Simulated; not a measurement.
# F6KAgCs2, PBE: a self-consistent calculation at fixed positions

Program: an electronic-structure code (development build), plane waves with its own PAW datasets. The cell is strained, with displaced atoms. It was generated, and needn't be a real material.

## Input

Lengths are in Å, energies in eV and positions fractional. Keys for the starting density, mixing and convergence are left out.

```yaml
crystal:
  lattice:
    - [0.047876, 4.454625, 4.488999]
    - [4.553996, -0.036545, 4.573421]
    - [4.53666, 4.521711, -0.019209]
  atoms:
    - { symbol: F, position: [0.830552, 0.220647, 0.18556] }
    - { symbol: F, position: [0.228334, 0.763138, 0.21589] }
    - { symbol: F, position: [0.256936, 0.796262, 0.758785] }
    - { symbol: F, position: [0.758069, 0.269156, 0.744555] }
    - { symbol: F, position: [0.199949, 0.299803, 0.734235] }
    - { symbol: F, position: [0.78124, 0.783325, 0.20803] }
    - { symbol: K, position: [0.474407, 0.500438, 0.539352] }
    - { symbol: Ag, position: [0.985247, 0.97831, 0.026168] }
    - { symbol: Cs, position: [0.24774, 0.234968, 0.253569] }
    - { symbol: Cs, position: [0.722873, 0.687117, 0.753504] }
kpoints:
  mp_grid: { grid: [4, 4, 4], shift: [0.0, 0.5, 0.5] }
magnetization:
  spin_polarized: false
scf:
  occupations: { method: fermi_dirac }
  lower_state_search: "off"
hamiltonian:
  pseudopotentials: { kind: paw }
  xc: pbe
basis:
  ecutwfc: 420
```

## Result

- Free energy: -25321.8731 eV per cell, -2532.1873 eV per atom (its zero depends on the PAW datasets)
- Energy extrapolated to zero smearing: -25321.7481 eV per cell
- Valence electrons: 88
- k-points at the start of the run: 32
- Spin: not polarised

Electrons near each atom are the smooth valence density's integral over a sphere (radii in Å: F 0.96, K 1.40, Ag 1.40, Cs 1.40). The spheres may overlap, only waves up to 11 Å⁻¹ are summed, and the values aren't ionic charges.

| Atom | Electrons |
|---|---|
| F 1 | 6.72 |
| F 2 | 6.70 |
| F 3 | 6.69 |
| F 4 | 6.68 |
| F 5 | 6.67 |
| F 6 | 6.76 |
| K 7 | 8.08 |
| Ag 8 | 18.74 |
| Cs 9 | 6.70 |
| Cs 10 | 6.75 |

Long-wave Fourier components of the smooth valence density, as the integral over the cell of the density times exp(-iG·r), in electrons:

| h k l | d, Å | Re | Im |
|---|---|---|---|
| 0 1 0 | 5.275 | 9.21 | 1.75 |
| 0 0 1 | 5.249 | 14.1 | 0.18 |
| 1 1 1 | 5.219 | 18.8 | 2.12 |
| 1 0 0 | 5.146 | 15.4 | -0.35 |
| 1 1 0 | 4.540 | 24.2 | -1.28 |
| 0 1 1 | 4.521 | 25.6 | -6.52 |
| 1 0 1 | 4.505 | 23.8 | -2.75 |
| 0 1 -1 | 3.235 | 14.0 | 11.8 |
| 1 2 1 | 3.227 | 13.9 | 10.4 |
| 1 1 2 | 3.203 | 14.7 | -1.59 |
| 1 0 -1 | 3.180 | 15.6 | 10.9 |
| 1 -1 0 | 3.180 | 14.0 | 3.34 |
| 2 1 1 | 3.162 | 12.8 | -1.38 |
| 1 2 0 | 2.761 | 7.41 | 4.44 |

This state isn't known to be the ground state.
